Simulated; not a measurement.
# Bi2Na6, PBE: a self-consistent calculation at fixed positions

Program: an electronic-structure code (development build), plane waves with its own PAW datasets. The cell is a known structure type with other elements put in, then strained and with its atoms displaced. It was generated, and needn't be a real material.

## Input

Lengths are in Å, energies in eV and positions fractional. Keys for the starting density, mixing and convergence are left out.

```yaml
crystal:
  lattice:
    - [2.739997, 4.754977, -0.047759]
    - [-2.695236, 4.729134, -0.015975]
    - [-0.056246, -0.065119, 9.936678]
  atoms:
    - { symbol: Bi, position: [0.31685, 0.349114, 0.245864] }
    - { symbol: Bi, position: [0.636424, 0.717222, 0.74227] }
    - { symbol: Na, position: [0.016543, 0.039909, 0.240109] }
    - { symbol: Na, position: [0.973605, 0.007494, 0.712747] }
    - { symbol: Na, position: [0.305953, 0.354993, 0.611607] }
    - { symbol: Na, position: [0.669007, 0.674237, 0.109971] }
    - { symbol: Na, position: [0.317092, 0.339657, 0.90519] }
    - { symbol: Na, position: [0.63203, 0.647276, 0.411794] }
kpoints:
  mp_grid: { grid: [4, 4, 2], shift: [0.0, 0.0, 0.0] }
magnetization:
  spin_polarized: false
scf:
  occupations: { method: fermi_dirac }
  lower_state_search: "off"
hamiltonian:
  pseudopotentials: { kind: paw }
  xc: pbe
basis:
  ecutwfc: 420
```

## Result

- Free energy: -33714.2608 eV per cell, -4214.2826 eV per atom (its zero depends on the PAW datasets)
- Energy extrapolated to zero smearing: -33714.2484 eV per cell
- Valence electrons: 84
- k-points at the start of the run: 20
- Spin: not polarised

Electrons near each atom are the smooth valence density's integral over a sphere (radii in Å: Bi 1.40, Na 1.40). The spheres may overlap, only waves up to 11 Å⁻¹ are summed, and the values aren't ionic charges.

| Atom | Electrons |
|---|---|
| Bi 1 | 12.92 |
| Bi 2 | 12.92 |
| Na 3 | 8.30 |
| Na 4 | 8.29 |
| Na 5 | 8.25 |
| Na 6 | 8.23 |
| Na 7 | 8.22 |
| Na 8 | 8.23 |

Long-wave Fourier components of the smooth valence density, as its integral over the cell times exp(-iG·r), in electrons:

| h k l | d, Å | Re | Im |
|---|---|---|---|
| 0 0 1 | 9.935 | -1.92 | 0.14 |
| 0 0 2 | 4.968 | -29.1 | -7.36 |
| 1 1 0 | 4.742 | -12.0 | -1.99 |
| 1 0 0 | 4.734 | -11.8 | -3.18 |
| 0 1 0 | 4.696 | -10.9 | 0.07 |
| 1 0 -1 | 4.302 | 4.56 | 0.38 |
| 1 1 -1 | 4.301 | -2.60 | 4.47 |
| 1 1 1 | 4.258 | -4.47 | -0.34 |
| 0 1 1 | 4.251 | -6.01 | 2.01 |
| 1 0 1 | 4.247 | -4.61 | -2.24 |
| 0 1 -1 | 4.240 | 6.08 | -4.92 |
| 1 0 -2 | 3.456 | -9.18 | 5.48 |
| 1 1 -2 | 3.453 | -6.68 | 0.47 |
| 0 1 2 | 3.418 | -9.17 | -2.28 |

This state isn't known to be the ground state.
